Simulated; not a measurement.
# La3AgNiO7, a composed functional +U: a self-consistent calculation at fixed positions

Program: an electronic-structure code (development build), plane waves with its own PAW datasets. The cell is a crystal's, with a point defect. It was generated, and needn't be a real material.

## Input

Lengths are in Å, energies in eV and positions fractional. Keys for the starting density, mixing and convergence are left out.

```yaml
crystal:
  lattice:
    - [0.00044, 3.936675, -0.002457]
    - [6.560066, -1.967601, 0.009313]
    - [-0.242297, 1.972499, -6.695301]
  atoms:
    - { symbol: La, position: [0.671133, 0.341702, 0.859801] }
    - { symbol: La, position: [0.256445, 0.669731, 0.166134] }
    - { symbol: Ag, position: [0.559432, 0.772263, 0.603884] }
    - { symbol: La, position: [0.418875, 0.233767, 0.393726] }
    - { symbol: Ni, position: [0.980167, 0.984859, 0.97668], spin: 2.0 }
    - { symbol: O, position: [0.505579, 0.990392, 0.994765] }
    - { symbol: O, position: [0.379612, 0.419383, 0.673572] }
    - { symbol: O, position: [0.621356, 0.575505, 0.314149] }
    - { symbol: O, position: [0.057785, 0.31281, 0.133975] }
    - { symbol: O, position: [0.881207, 0.711027, 0.898859] }
    - { symbol: O, position: [0.787368, 0.133241, 0.552986] }
    - { symbol: O, position: [0.196152, 0.854489, 0.438251] }
kpoints:
  mp_grid: { grid: [5, 3, 3], shift: [0.0, 0.0, 0.0] }
magnetization:
  spin_polarized: true
scf:
  occupations: { method: fermi_dirac, width: 0.0716 }
hamiltonian:
  pseudopotentials: { kind: paw }
  xc:
    exchange: { pbe: { weight: 1.0, kappa: 0.608, mu: 0.2632 } }
    correlation: { pbe: 1.0 }
  hubbard:
    projectors: all-electron-ortho-atomic
    sites: [{ species: Ni, l: d, u: 5.59, j: 0.89 }]
total_charge: -1
basis:
  ecutwfc: 420
```

## Result

- Free energy: -36305.0854 eV per cell, -3025.4238 eV per atom (its zero depends on the PAW datasets)
- Energy extrapolated to zero smearing: -36305.0601 eV per cell
- Valence electrons: 113
- k-points at the start of the run: 23
- Spin: collinear
- Total spin moment of the cell: about -1.0 μB

Electrons near each atom are the smooth valence density's integral over a sphere (radii in Å: La 1.40, Ag 1.40, Ni 1.38, O 0.95). The spheres may overlap, only waves up to 11 Å⁻¹ are summed, and the values aren't ionic charges. The spin moments are the program's own, from other spheres that don't overlap.

| Atom | Electrons | Spin moment, μB |
|---|---|---|
| La 1 | 8.44 | 0.00 |
| La 2 | 8.61 | 0.00 |
| Ag 3 | 17.89 | -0.28 |
| La 4 | 8.49 | 0.00 |
| Ni 5 | 17.91 | 0.03 |
| O 6 | 5.71 | -0.01 |
| O 7 | 5.75 | -0.02 |
| O 8 | 5.74 | -0.12 |
| O 9 | 5.65 | 0.01 |
| O 10 | 5.66 | -0.05 |
| O 11 | 5.66 | -0.12 |
| O 12 | 5.64 | -0.32 |

Eigenvalues of the Hubbard occupation matrices (spin up; spin down):

- Ni 5 3d: 0.30 0.96 0.99 0.99 1.00; 0.27 0.97 0.99 0.99 1.00

Long-wave Fourier components of the smooth valence density, as its integral over the cell times exp(-iG·r), in electrons:

| h k l | d, Å | Re | Im |
|---|---|---|---|
| 0 0 1 | 6.694 | 4.36 | 5.58 |
| 0 1 0 | 6.556 | 10.4 | 11.2 |
| 0 1 -1 | 4.774 | 13.0 | -9.13 |
| 0 1 1 | 4.598 | 5.95 | -0.46 |
| 1 -1 1 | 3.640 | -0.50 | -1.77 |
| 1 0 0 | 3.639 | -7.45 | 5.64 |
| 1 0 1 | 3.620 | 14.4 | -4.64 |
| 1 -1 0 | 3.618 | 14.1 | 8.22 |
| 0 0 2 | 3.347 | 21.6 | -3.80 |
| 0 2 0 | 3.278 | -7.51 | 7.34 |
| 0 1 -2 | 3.027 | 22.9 | 0.66 |
| 0 2 -1 | 2.988 | 31.1 | 4.13 |
| 0 1 2 | 2.937 | 33.9 | 7.64 |
| 0 2 1 | 2.901 | 13.2 | -0.41 |

This state isn't known to be the ground state.
